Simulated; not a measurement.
# Cu2O6C2H4, r2SCAN: a self-consistent calculation at fixed positions

Program: an electronic-structure code (development build), plane waves with its own PAW datasets. The cell matches entry 7231534 of the Crystallography Open Database, at 0.964 times its volume per atom.

## Input

Lengths are in Å, energies in eV and positions fractional. Keys for the starting density, mixing and convergence are left out.

```yaml
crystal:
  lattice:
    - [3.21805973, 0.0, 0.0]
    - [0.0, 5.86697714, 0.0]
    - [-1.46449676, 0.0, 7.00707957]
  atoms:
    - { symbol: Cu, position: [0.5, 0.5, 0.5] }
    - { symbol: Cu, position: [0.5, 0.0, 0.5] }
    - { symbol: O, position: [0.106, 0.75, 0.4409] }
    - { symbol: O, position: [0.894, 0.25, 0.5591] }
    - { symbol: O, position: [0.4246, 0.4397, 0.2293] }
    - { symbol: O, position: [0.5754, 0.9397, 0.7707] }
    - { symbol: O, position: [0.5754, 0.5603, 0.7707] }
    - { symbol: O, position: [0.4246, 0.0603, 0.2293] }
    - { symbol: C, position: [0.4161, 0.25, 0.1517] }
    - { symbol: C, position: [0.5839, 0.75, 0.8483] }
    - { symbol: H, position: [0.4019, 0.25, 0.0222] }
    - { symbol: H, position: [0.5981, 0.75, 0.9778] }
    - { symbol: H, position: [0.048, 0.75, 0.317] }
    - { symbol: H, position: [0.952, 0.25, 0.683] }
kpoints:
  mp_grid: { grid: [6, 3, 3], shift: [0.5, 0.5, 0.0] }
magnetization:
  spin_polarized: false
scf:
  occupations: { method: fermi_dirac }
  lower_state_search: "off"
hamiltonian:
  pseudopotentials: { kind: paw }
  xc: r2scan
basis:
  ecutwfc: 500
```

## Result

- Free energy: -17235.0318 eV per cell, -1231.0737 eV per atom (its zero depends on the PAW datasets)
- Energy extrapolated to zero smearing: -17234.9138 eV per cell
- Valence electrons: 86
- k-points at the start of the run: 18
- Spin: not polarised

Electrons near each atom are the smooth valence density's integral over a sphere (radii in Å: Cu 1.40, O 0.95, C 1.06, H 0.66). The spheres may overlap, only waves up to 11 Å⁻¹ are summed, and the values aren't ionic charges.

| Atom | Electrons |
|---|---|
| Cu 1 | 19.14 |
| Cu 2 | 19.14 |
| O 3 | 5.98 |
| O 4 | 5.98 |
| O 5 | 6.03 |
| O 6 | 6.03 |
| O 7 | 6.03 |
| O 8 | 6.03 |
| C 9 | 5.92 |
| C 10 | 5.92 |
| H 11 | 1.14 |
| H 12 | 1.14 |
| H 13 | 1.36 |
| H 14 | 1.36 |

Long-wave Fourier components of the smooth valence density, as its integral over the cell times exp(-iG·r), in electrons:

| h k l | d, Å | Re | Im |
|---|---|---|---|
| 0 0 1 | 7.007 | -38.3 | 0.00 |
| 0 1 1 | 4.498 | -7.53 | 0.00 |
| 0 1 -1 | 4.498 | 7.53 | 0.00 |
| 0 0 2 | 3.503 | 18.4 | 0.00 |
| 1 0 0 | 3.150 | -42.6 | 0.00 |
| 1 0 -1 | 3.122 | 29.2 | 0.00 |
| 0 1 2 | 3.008 | -13.0 | 0.00 |
| 0 1 -2 | 3.008 | 13.0 | 0.00 |
| 0 2 0 | 2.933 | 26.3 | 0.00 |
| 1 1 0 | 2.775 | -0.06 | 0.00 |
| 1 -1 0 | 2.775 | 0.06 | 0.00 |
| 1 1 -1 | 2.756 | -18.7 | 0.00 |
| 1 -1 -1 | 2.756 | 18.7 | 0.00 |
| 0 2 1 | 2.706 | -21.1 | 0.00 |

This state isn't known to be the ground state.
